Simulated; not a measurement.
# Ge6Lu6Ir4, a composed functional: a self-consistent calculation at fixed positions

Program: an electronic-structure code (development build), plane waves with its own PAW datasets. The cell is strained, with displaced atoms. It was generated, and needn't be a real material.

## Input

Lengths are in Å, energies in eV and positions fractional. Keys for the starting density, mixing and convergence are left out.

```yaml
crystal:
  lattice:
    - [4.374128, 0.003397, 0.072939]
    - [2.183006, -5.206044, 0.070719]
    - [-0.239237, 0.094028, -14.325799]
  atoms:
    - { symbol: Ge, position: [0.81492, 0.331506, 0.748375] }
    - { symbol: Ge, position: [0.126633, 0.721266, 0.262145] }
    - { symbol: Lu, position: [0.397329, 0.189058, 0.894302] }
    - { symbol: Lu, position: [0.565891, 0.820193, 0.396697] }
    - { symbol: Lu, position: [0.62173, 0.822165, 0.102727] }
    - { symbol: Lu, position: [0.391606, 0.141621, 0.613299] }
    - { symbol: Ir, position: [0.708177, 0.630322, 0.913295] }
    - { symbol: Ir, position: [0.308978, 0.426212, 0.39257] }
    - { symbol: Ir, position: [0.27342, 0.412922, 0.10884] }
    - { symbol: Ir, position: [0.67665, 0.631964, 0.59963] }
    - { symbol: Ge, position: [0.13204, 0.76663, 0.956345] }
    - { symbol: Ge, position: [0.898932, 0.222231, 0.463864] }
    - { symbol: Ge, position: [0.89984, 0.236434, 0.032835] }
    - { symbol: Ge, position: [0.121724, 0.769955, 0.540586] }
    - { symbol: Lu, position: [0.138828, 0.717323, 0.751448] }
    - { symbol: Lu, position: [0.903816, 0.281116, 0.240122] }
kpoints:
  mp_grid: { grid: [5, 4, 2], shift: [0.0, 0.0, 0.0] }
magnetization:
  spin_polarized: false
scf:
  occupations: { method: methfessel_paxton, width: 0.0573 }
  lower_state_search: "off"
hamiltonian:
  pseudopotentials: { kind: paw }
  xc: { exchange: r2scan, correlation: pbesol }
basis:
  ecutwfc: 500
```

## Result

- Free energy: -162243.4772 eV per cell, -10140.2173 eV per atom (its zero depends on the PAW datasets)
- Energy extrapolated to zero smearing: -162243.4775 eV per cell
- Valence electrons: 302
- k-points at the start of the run: 22
- Spin: not polarised

Electrons near each atom are the smooth valence density's integral over a sphere (radii in Å: Ge 1.40, Lu 1.40, Ir 1.40). The spheres may overlap, only waves up to 11 Å⁻¹ are summed, and the values aren't ionic charges.

| Atom | Electrons |
|---|---|
| Ge 1 | 13.09 |
| Ge 2 | 13.21 |
| Lu 3 | 22.83 |
| Lu 4 | 22.86 |
| Lu 5 | 22.86 |
| Lu 6 | 22.87 |
| Ir 7 | 16.16 |
| Ir 8 | 16.05 |
| Ir 9 | 16.05 |
| Ir 10 | 16.16 |
| Ge 11 | 13.41 |
| Ge 12 | 13.10 |
| Ge 13 | 13.23 |
| Ge 14 | 13.32 |
| Lu 15 | 22.80 |
| Lu 16 | 22.81 |

Long-wave Fourier components of the smooth valence density, as its integral over the cell times exp(-iG·r), in electrons:

| h k l | d, Å | Re | Im |
|---|---|---|---|
| 0 0 1 | 14.319 | 1.99 | 0.38 |
| 0 0 2 | 7.159 | 14.1 | -1.22 |
| 0 1 0 | 5.207 | -14.7 | 10.6 |
| 0 1 -1 | 4.915 | -0.63 | -9.09 |
| 0 1 1 | 4.873 | -9.39 | -2.07 |
| 0 0 3 | 4.773 | 4.41 | 1.92 |
| 0 1 -2 | 4.238 | 20.0 | 10.6 |
| 0 1 2 | 4.185 | 14.9 | 0.84 |
| 1 0 0 | 4.034 | -3.97 | -7.83 |
| 1 1 0 | 4.029 | -20.8 | -8.73 |
| 1 1 -1 | 3.915 | 8.98 | 5.79 |
| 1 0 -1 | 3.909 | -9.38 | 13.9 |
| 1 0 1 | 3.857 | 21.4 | -1.88 |
| 1 1 1 | 3.842 | -22.7 | 7.42 |

This state isn't known to be the ground state.
